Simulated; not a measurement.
# RhTm, a composed functional: a self-consistent calculation at fixed positions

Program: an electronic-structure code (development build), plane waves with its own PAW datasets. The cell is a known structure type with other elements put in, at an estimated volume. It was generated, and needn't be a real material.

## Input

Lengths are in Å, energies in eV and positions fractional. Keys for the starting density, mixing and convergence are left out.

```yaml
crystal:
  lattice:
    - [3.34934364, 0.0, 0.0]
    - [0.0, 3.34934364, 0.0]
    - [0.0, 0.0, 3.34934364]
  atoms:
    - { symbol: Rh, position: [0.5, 0.5, 0.5], spin: 1.0 }
    - { symbol: Tm, position: [0.0, 0.0, 0.0], spin: 2.0 }
kpoints:
  mp_grid: { grid: [5, 5, 5], shift: [0, 0, 0] }
magnetization:
  spin_polarized: true
scf:
  occupations: { method: fermi_dirac }
hamiltonian:
  pseudopotentials: { kind: paw }
  xc: { exchange: pbe, correlation: pbe, exx: { coeff: 0.351 } }
basis:
  ecutwfc: 420
```

## Result

- Free energy: -19314.9520 eV per cell, -9657.4760 eV per atom (its zero depends on the PAW datasets)
- Energy extrapolated to zero smearing: -19314.9520 eV per cell
- Valence electrons: 40
- k-points at the start of the run: 10
- Spin: collinear
- Total spin moment of the cell: about 2.0 μB

Electrons near each atom are the smooth valence density's integral over a sphere (radii in Å: Rh 1.40, Tm 1.40). The spheres may overlap, only waves up to 11 Å⁻¹ are summed, and the values aren't ionic charges. The spin moments are the program's own, from other spheres that don't overlap.

| Atom | Electrons | Spin moment, μB |
|---|---|---|
| Rh 1 | 16.38 | -0.05 |
| Tm 2 | 20.81 | 2.02 |

Long-wave Fourier components of the smooth valence density, as its integral over the cell times exp(-iG·r), in electrons:

| h k l | d, Å | Re | Im |
|---|---|---|---|
| 0 0 1 | 3.349 | 4.78 | 0.00 |
| 0 1 0 | 3.349 | 4.78 | 0.00 |
| 1 0 0 | 3.349 | 4.78 | 0.00 |
| 0 1 1 | 2.368 | 21.6 | 0.00 |
| 0 1 -1 | 2.368 | 21.6 | 0.00 |
| 1 0 1 | 2.368 | 21.6 | 0.00 |
| 1 0 -1 | 2.368 | 21.6 | 0.00 |
| 1 1 0 | 2.368 | 21.6 | 0.00 |
| 1 -1 0 | 2.368 | 21.6 | 0.00 |
| 1 1 1 | 1.934 | 4.85 | 0.00 |
| 1 1 -1 | 1.934 | 4.85 | 0.00 |
| 1 -1 1 | 1.934 | 4.86 | 0.00 |
| 1 -1 -1 | 1.934 | 4.86 | 0.00 |
| 0 0 2 | 1.675 | 14.2 | 0.00 |

This state isn't known to be the ground state. An open f shell has many self-consistent states, and a run often ends in a higher one.
